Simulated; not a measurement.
# Fe2Se4, r2SCAN: a self-consistent calculation at fixed positions

Program: an electronic-structure code (development build), plane waves with its own PAW datasets. The cell is a known structure type with other elements put in, at an estimated volume. It was generated, and needn't be a real material.

## Input

Lengths are in Å, energies in eV and positions fractional. Keys for the starting density, mixing and convergence are left out.

```yaml
crystal:
  lattice:
    - [3.612495, 0.0, 0.0]
    - [0.0, 5.01188, 0.0]
    - [0.0, 0.0, 5.87535]
  atoms:
    - { symbol: Fe, position: [0.0, 0.0, 0.0] }
    - { symbol: Fe, position: [0.5, 0.5, 0.5] }
    - { symbol: Se, position: [0.0, 0.22, 0.36] }
    - { symbol: Se, position: [0.5, 0.28, 0.86] }
    - { symbol: Se, position: [0.0, 0.78, 0.64] }
    - { symbol: Se, position: [0.5, 0.72, 0.14] }
kpoints:
  mp_grid: { grid: [5, 4, 3], shift: [0.5, 0.5, 0.0] }
magnetization:
  spin_polarized: false
scf:
  occupations: { method: fermi_dirac }
  lower_state_search: "off"
hamiltonian:
  pseudopotentials: { kind: paw }
  xc: r2scan
basis:
  ecutwfc: 500
```

## Result

- Free energy: -30885.7796 eV per cell, -5147.6299 eV per atom (its zero depends on the PAW datasets)
- Energy extrapolated to zero smearing: -30885.7720 eV per cell
- Valence electrons: 96
- k-points at the start of the run: 12
- Spin: not polarised

Electrons near each atom are the smooth valence density's integral over a sphere (radii in Å: Fe 1.40, Se 1.40). The spheres may overlap, only waves up to 11 Å⁻¹ are summed, and the values aren't ionic charges.

| Atom | Electrons |
|---|---|
| Fe 1 | 16.01 |
| Fe 2 | 16.01 |
| Se 3 | 15.06 |
| Se 4 | 15.06 |
| Se 5 | 15.06 |
| Se 6 | 15.06 |

Long-wave Fourier components of the smooth valence density, as its integral over the cell times exp(-iG·r), in electrons:

| h k l | d, Å | Re | Im |
|---|---|---|---|
| 0 1 1 | 3.813 | 19.8 | 0.00 |
| 0 1 -1 | 3.813 | 19.8 | 0.00 |
| 1 0 1 | 3.077 | -4.80 | 0.00 |
| 1 0 -1 | 3.077 | -4.80 | 0.00 |
| 0 0 2 | 2.938 | 14.7 | 0.00 |
| 1 1 0 | 2.931 | 30.6 | 0.00 |
| 1 -1 0 | 2.931 | 30.6 | 0.00 |
| 1 1 1 | 2.622 | -29.8 | 0.00 |
| 1 1 -1 | 2.622 | 29.8 | 0.00 |
| 1 -1 1 | 2.622 | 29.8 | 0.00 |
| 1 -1 -1 | 2.622 | -29.8 | 0.00 |
| 0 1 2 | 2.534 | 37.2 | 0.00 |
| 0 1 -2 | 2.534 | -37.2 | 0.00 |
| 0 2 0 | 2.506 | -15.2 | 0.00 |

This state isn't known to be the ground state.
